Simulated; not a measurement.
# SeO2Zr2, a composed functional: a self-consistent calculation at fixed positions

Program: an electronic-structure code (development build), plane waves with its own PAW datasets. The cell is a known structure type with other elements put in, at an estimated volume. It was generated, and needn't be a real material.

## Input

Lengths are in Å, energies in eV and positions fractional. Keys for the starting density, mixing and convergence are left out.

```yaml
crystal:
  lattice:
    - [0.0, 3.504827, 0.0]
    - [3.504827, 0.0, 0.0]
    - [1.752413, 1.752413, -5.539884]
  atoms:
    - { symbol: Se, position: [0.0, 0.0, 0.0] }
    - { symbol: O, position: [0.25, 0.75, 0.5] }
    - { symbol: O, position: [0.75, 0.25, 0.5] }
    - { symbol: Zr, position: [0.33839, 0.33839, 0.32322] }
    - { symbol: Zr, position: [0.66161, 0.66161, 0.67678] }
kpoints:
  mp_grid: { grid: [5, 5, 3], shift: [0.5, 0.5, 0.5] }
magnetization:
  spin_polarized: false
scf:
  occupations: { method: fermi_dirac }
  lower_state_search: "off"
hamiltonian:
  pseudopotentials: { kind: paw }
  xc:
    exchange: { pbe: { weight: 1.0, kappa: 1.01, mu: 0.2542 } }
    correlation: pbesol
basis:
  ecutwfc: 420
```

## Result

- Free energy: -15078.0675 eV per cell, -3015.6135 eV per atom (its zero depends on the PAW datasets)
- Energy extrapolated to zero smearing: -15078.0079 eV per cell
- Valence electrons: 52
- k-points at the start of the run: 24
- Spin: not polarised

Electrons near each atom are the smooth valence density's integral over a sphere (radii in Å: Se 1.40, O 0.95, Zr 1.40). The spheres may overlap, only waves up to 11 Å⁻¹ are summed, and the values aren't ionic charges.

| Atom | Electrons |
|---|---|
| Se 1 | 15.19 |
| O 2 | 6.03 |
| O 3 | 6.03 |
| Zr 4 | 10.77 |
| Zr 5 | 10.77 |

Long-wave Fourier components of the smooth valence density, as its integral over the cell times exp(-iG·r), in electrons:

| h k l | d, Å | Re | Im |
|---|---|---|---|
| 0 0 1 | 5.540 | -5.18 | 0.00 |
| 0 1 0 | 3.342 | 4.58 | 0.00 |
| 0 1 1 | 3.342 | 4.59 | 0.00 |
| 1 0 0 | 3.342 | 4.58 | 0.00 |
| 1 0 1 | 3.342 | 4.59 | 0.00 |
| 0 0 2 | 2.770 | 12.6 | 0.00 |
| 0 1 2 | 2.542 | 19.3 | 0.00 |
| 0 1 -1 | 2.542 | 19.3 | 0.00 |
| 1 0 2 | 2.542 | 19.3 | 0.00 |
| 1 0 -1 | 2.542 | 19.3 | 0.00 |
| 1 1 1 | 2.478 | 11.1 | 0.00 |
| 1 -1 0 | 2.478 | 11.1 | 0.00 |
| 1 1 2 | 2.262 | 12.4 | 0.00 |
| 1 1 0 | 2.262 | 12.4 | 0.00 |

This state isn't known to be the ground state.
